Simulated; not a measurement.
# InKRb2F6, LDA: a self-consistent calculation at fixed positions

Program: an electronic-structure code (development build), plane waves with its own PAW datasets. The cell is a known structure type with other elements put in, at an estimated volume, with no exact symmetry. It was generated, and needn't be a real material.

## Input

Lengths are in Å, energies in eV and positions fractional. Keys for the starting density, mixing and convergence are left out.

```yaml
crystal:
  lattice:
    - [-0.06674364, 4.53182505, 4.38337033]
    - [4.54839582, 0.00598414, 4.31064357]
    - [4.61866597, 4.52936843, -0.06428601]
  atoms:
    - { symbol: In, position: [0.029067, 0.01758, 0.982401] }
    - { symbol: K, position: [0.492243, 0.478841, 0.506684] }
    - { symbol: Rb, position: [0.31461, 0.231955, 0.217944] }
    - { symbol: Rb, position: [0.757137, 0.71804, 0.767985] }
    - { symbol: F, position: [0.234829, 0.188964, 0.808779] }
    - { symbol: F, position: [0.781826, 0.739809, 0.227424] }
    - { symbol: F, position: [0.804994, 0.17835, 0.252965] }
    - { symbol: F, position: [0.252662, 0.808508, 0.734737] }
    - { symbol: F, position: [0.162431, 0.821593, 0.238946] }
    - { symbol: F, position: [0.76232, 0.229558, 0.789869] }
kpoints:
  mp_grid: { grid: [4, 4, 4], shift: [0.0, 0.5, 0.0] }
magnetization:
  spin_polarized: false
scf:
  occupations: { method: fermi_dirac }
  lower_state_search: "off"
hamiltonian:
  pseudopotentials: { kind: paw }
  xc: lda
basis:
  ecutwfc: 420
```

## Result

- Free energy: -18064.7619 eV per cell, -1806.4762 eV per atom (its zero depends on the PAW datasets)
- Energy extrapolated to zero smearing: -18064.7619 eV per cell
- Valence electrons: 82
- k-points at the start of the run: 32
- Spin: not polarised

Electrons near each atom are the smooth valence density's integral over a sphere (radii in Å: In 1.40, K 1.40, Rb 1.40, F 0.96). The spheres may overlap, only waves up to 11 Å⁻¹ are summed, and the values aren't ionic charges.

| Atom | Electrons |
|---|---|
| In 1 | 13.10 |
| K 2 | 7.93 |
| Rb 3 | 7.43 |
| Rb 4 | 7.42 |
| F 5 | 6.94 |
| F 6 | 6.65 |
| F 7 | 6.70 |
| F 8 | 6.67 |
| F 9 | 6.80 |
| F 10 | 6.68 |

Long-wave Fourier components of the smooth valence density, as its integral over the cell times exp(-iG·r), in electrons:

| h k l | d, Å | Re | Im |
|---|---|---|---|
| 1 0 0 | 5.256 | 8.74 | -1.08 |
| 0 0 1 | 5.252 | 9.82 | 0.82 |
| 1 1 1 | 5.153 | 9.45 | -2.96 |
| 0 1 0 | 5.144 | 13.6 | -1.99 |
| 0 1 1 | 4.615 | 17.5 | -4.58 |
| 1 0 1 | 4.528 | 18.1 | -4.01 |
| 1 1 0 | 4.378 | 17.0 | -3.58 |
| 1 1 2 | 3.233 | 11.5 | 1.40 |
| 1 -1 0 | 3.231 | 14.6 | -9.07 |
| 1 0 -1 | 3.226 | 10.3 | 1.44 |
| 2 1 1 | 3.150 | 10.8 | -9.27 |
| 0 1 -1 | 3.144 | 11.6 | -2.52 |
| 1 2 1 | 3.129 | 12.2 | -4.12 |
| 0 1 2 | 2.789 | 1.26 | -0.42 |

This state isn't known to be the ground state.
